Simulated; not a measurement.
# ScPd6Si2, PBE: a self-consistent calculation at fixed positions

Program: an electronic-structure code (development build), plane waves with its own PAW datasets. The cell is a crystal's, with a point defect. It was generated, and needn't be a real material.

## Input

Lengths are in Å, energies in eV and positions fractional. Keys for the starting density, mixing and convergence are left out.

```yaml
crystal:
  lattice:
    - [8.36351, -0.135519, 0.026203]
    - [-0.067759, 4.128614, -0.17171]
    - [0.013102, -0.17171, 4.093578]
  atoms:
    - { symbol: Sc, position: [0.998977, 0.977292, 0.954475] }
    - { symbol: Pd, position: [0.994593, 0.503279, 0.526213] }
    - { symbol: Pd, position: [0.493676, 0.484985, 0.49007] }
    - { symbol: Pd, position: [0.273906, 0.014444, 0.459822] }
    - { symbol: Pd, position: [0.756051, 0.992558, 0.501802] }
    - { symbol: Pd, position: [0.251045, 0.429332, 0.988127] }
    - { symbol: Pd, position: [0.745279, 0.485462, 0.032347] }
    - { symbol: Si, position: [0.263812, 0.520513, 0.46836] }
    - { symbol: Si, position: [0.739941, 0.507734, 0.529487] }
kpoints:
  mp_grid: { grid: [2, 5, 5], shift: [0.0, 0.5, 0.0] }
magnetization:
  spin_polarized: false
scf:
  occupations: { method: fermi_dirac }
  lower_state_search: "off"
hamiltonian:
  pseudopotentials: { kind: paw }
  xc: pbe
basis:
  ecutwfc: 420
```

## Result

- Free energy: -45239.9163 eV per cell, -5026.6574 eV per atom (its zero depends on the PAW datasets)
- Energy extrapolated to zero smearing: -45239.8312 eV per cell
- Valence electrons: 127
- k-points at the start of the run: 26
- Spin: not polarised

Electrons near each atom are the smooth valence density's integral over a sphere (radii in Å: Sc 1.40, Pd 1.40, Si 1.40). The spheres may overlap, only waves up to 11 Å⁻¹ are summed, and the values aren't ionic charges.

| Atom | Electrons |
|---|---|
| Sc 1 | 9.54 |
| Pd 2 | 17.77 |
| Pd 3 | 17.92 |
| Pd 4 | 17.88 |
| Pd 5 | 17.87 |
| Pd 6 | 17.88 |
| Pd 7 | 17.88 |
| Si 8 | 6.83 |
| Si 9 | 6.62 |

Long-wave Fourier components of the smooth valence density, as its integral over the cell times exp(-iG·r), in electrons:

| h k l | d, Å | Re | Im |
|---|---|---|---|
| 1 0 0 | 8.360 | 6.94 | 0.14 |
| 2 0 0 | 4.180 | -24.0 | 6.95 |
| 0 1 0 | 4.116 | -23.1 | -7.48 |
| 0 0 1 | 4.083 | -24.2 | -1.52 |
| 1 -1 0 | 3.741 | 12.8 | -3.80 |
| 1 0 1 | 3.675 | 7.73 | 5.03 |
| 1 0 -1 | 3.663 | 8.83 | -6.36 |
| 1 1 0 | 3.647 | 0.07 | 1.87 |
| 0 1 -1 | 3.027 | -13.1 | -3.51 |
| 2 -1 0 | 2.981 | -15.6 | -3.21 |
| 2 0 1 | 2.927 | -14.6 | 0.70 |
| 2 0 -1 | 2.914 | -15.9 | -13.3 |
| 2 1 0 | 2.887 | -14.8 | 9.21 |
| 1 -1 1 | 2.871 | 4.02 | -0.92 |

This state isn't known to be the ground state.
